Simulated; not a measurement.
# TmTe, PBE: a self-consistent calculation at fixed positions

Program: an electronic-structure code (development build), plane waves with its own PAW datasets. The cell is strained, with displaced atoms. It was generated, and needn't be a real material.

## Input

Lengths are in Å, energies in eV and positions fractional. Keys for the starting density, mixing and convergence are left out.

```yaml
crystal:
  lattice:
    - [-0.111049, 3.143091, 3.099586]
    - [3.228497, -0.091869, 3.080406]
    - [3.237375, 3.132788, -0.100746]
  atoms:
    - { symbol: Tm, position: [0.51038, 0.503171, 0.553683] }
    - { symbol: Te, position: [0.970369, 0.015948, 0.032741] }
kpoints:
  mp_grid: { grid: [5, 5, 5], shift: [0.0, 0.0, 0.0] }
magnetization:
  spin_polarized: false
scf:
  occupations: { method: fermi_dirac }
  lower_state_search: "off"
hamiltonian:
  pseudopotentials: { kind: paw }
  xc: pbe
basis:
  ecutwfc: 420
```

## Result

- Free energy: -19894.4122 eV per cell, -9947.2061 eV per atom (its zero depends on the PAW datasets)
- Energy extrapolated to zero smearing: -19894.2273 eV per cell
- Valence electrons: 39
- k-points at the start of the run: 63
- Spin: not polarised

Electrons near each atom are the smooth valence density's integral over a sphere (radii in Å: Tm 1.40, Te 1.40). The spheres may overlap, only waves up to 11 Å⁻¹ are summed, and the values aren't ionic charges.

| Atom | Electrons |
|---|---|
| Tm 1 | 20.82 |
| Te 2 | 14.24 |

Long-wave Fourier components of the smooth valence density, as the integral over the cell of the density times exp(-iG·r), in electrons:

| h k l | d, Å | Re | Im |
|---|---|---|---|
| 1 0 0 | 3.748 | -6.58 | 3.24 |
| 0 0 1 | 3.737 | -5.66 | 3.55 |
| 0 1 0 | 3.721 | -6.48 | -0.78 |
| 1 1 1 | 3.581 | -4.99 | 5.82 |
| 0 1 1 | 3.285 | 25.3 | -8.88 |
| 1 0 1 | 3.182 | 24.9 | -6.59 |
| 1 1 0 | 3.138 | 25.9 | -0.54 |
| 1 -1 0 | 2.324 | 20.3 | 1.43 |
| 1 0 -1 | 2.313 | 19.5 | 6.32 |
| 0 1 -1 | 2.265 | 19.4 | 4.82 |
| 1 1 2 | 2.250 | 16.0 | -11.2 |
| 1 2 1 | 2.227 | 18.4 | -7.03 |
| 2 1 1 | 2.205 | 18.0 | -5.56 |
| 1 -1 -1 | 2.001 | -6.07 | -0.57 |

This state isn't known to be the ground state. Spin polarisation was switched off, and a magnetic state may lie much lower.
